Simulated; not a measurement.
# Cl6Au2, r2SCAN: a self-consistent calculation at fixed positions

Program: an electronic-structure code (development build), plane waves with its own PAW datasets. The cell is a known structure type with other elements put in, at an estimated volume. It was generated, and needn't be a real material.

## Input

Lengths are in Å, energies in eV and positions fractional. Keys for the starting density, mixing and convergence are left out.

```yaml
crystal:
  lattice:
    - [5.896437, 0.0, 0.0]
    - [0.0, 5.896437, 0.0]
    - [0.0, 0.0, 5.896437]
  atoms:
    - { symbol: Cl, position: [0.25, 0.0, 0.5] }
    - { symbol: Cl, position: [0.5, 0.75, 0.0] }
    - { symbol: Cl, position: [0.75, 0.0, 0.5] }
    - { symbol: Cl, position: [0.5, 0.25, 0.0] }
    - { symbol: Cl, position: [0.0, 0.5, 0.75] }
    - { symbol: Cl, position: [0.0, 0.5, 0.25] }
    - { symbol: Au, position: [0.0, 0.0, 0.0] }
    - { symbol: Au, position: [0.5, 0.5, 0.5] }
kpoints:
  mp_grid: { grid: [3, 3, 3], shift: [0.5, 0.5, 0.5] }
magnetization:
  spin_polarized: false
scf:
  occupations: { method: cold, width: 0.2479 }
  lower_state_search: "off"
hamiltonian:
  pseudopotentials: { kind: paw }
  xc: r2scan
basis:
  ecutwfc: 500
```

## Result

- Free energy: -32823.7565 eV per cell, -4102.9696 eV per atom (its zero depends on the PAW datasets)
- Energy extrapolated to zero smearing: -32823.8568 eV per cell
- Valence electrons: 80
- k-points at the start of the run: 4
- Spin: not polarised

Electrons near each atom are the smooth valence density's integral over a sphere (radii in Å: Cl 1.28, Au 1.40). The spheres may overlap, only waves up to 11 Å⁻¹ are summed, and the values aren't ionic charges.

| Atom | Electrons |
|---|---|
| Cl 1 | 5.93 |
| Cl 2 | 5.93 |
| Cl 3 | 5.93 |
| Cl 4 | 5.93 |
| Cl 5 | 5.93 |
| Cl 6 | 5.93 |
| Au 7 | 17.37 |
| Au 8 | 17.37 |

Long-wave Fourier components of the smooth valence density, as the integral over the cell of the density times exp(-iG·r), in electrons:

| h k l | d, Å | Re | Im |
|---|---|---|---|
| 0 1 1 | 4.169 | 19.4 | 0.00 |
| 0 1 -1 | 4.169 | 19.4 | 0.00 |
| 1 0 1 | 4.169 | 19.4 | 0.00 |
| 1 0 -1 | 4.169 | 19.4 | 0.00 |
| 1 1 0 | 4.169 | 19.4 | 0.00 |
| 1 -1 0 | 4.169 | 19.4 | 0.00 |
| 0 0 2 | 2.948 | 29.3 | 0.00 |
| 0 2 0 | 2.948 | 29.3 | 0.00 |
| 2 0 0 | 2.948 | 29.3 | 0.00 |
| 0 1 2 | 2.637 | 11.1 | 0.00 |
| 0 1 -2 | 2.637 | 11.1 | 0.00 |
| 0 2 1 | 2.637 | -11.1 | 0.00 |
| 0 2 -1 | 2.637 | -11.1 | 0.00 |
| 1 0 2 | 2.637 | -11.1 | 0.00 |

This state isn't known to be the ground state.
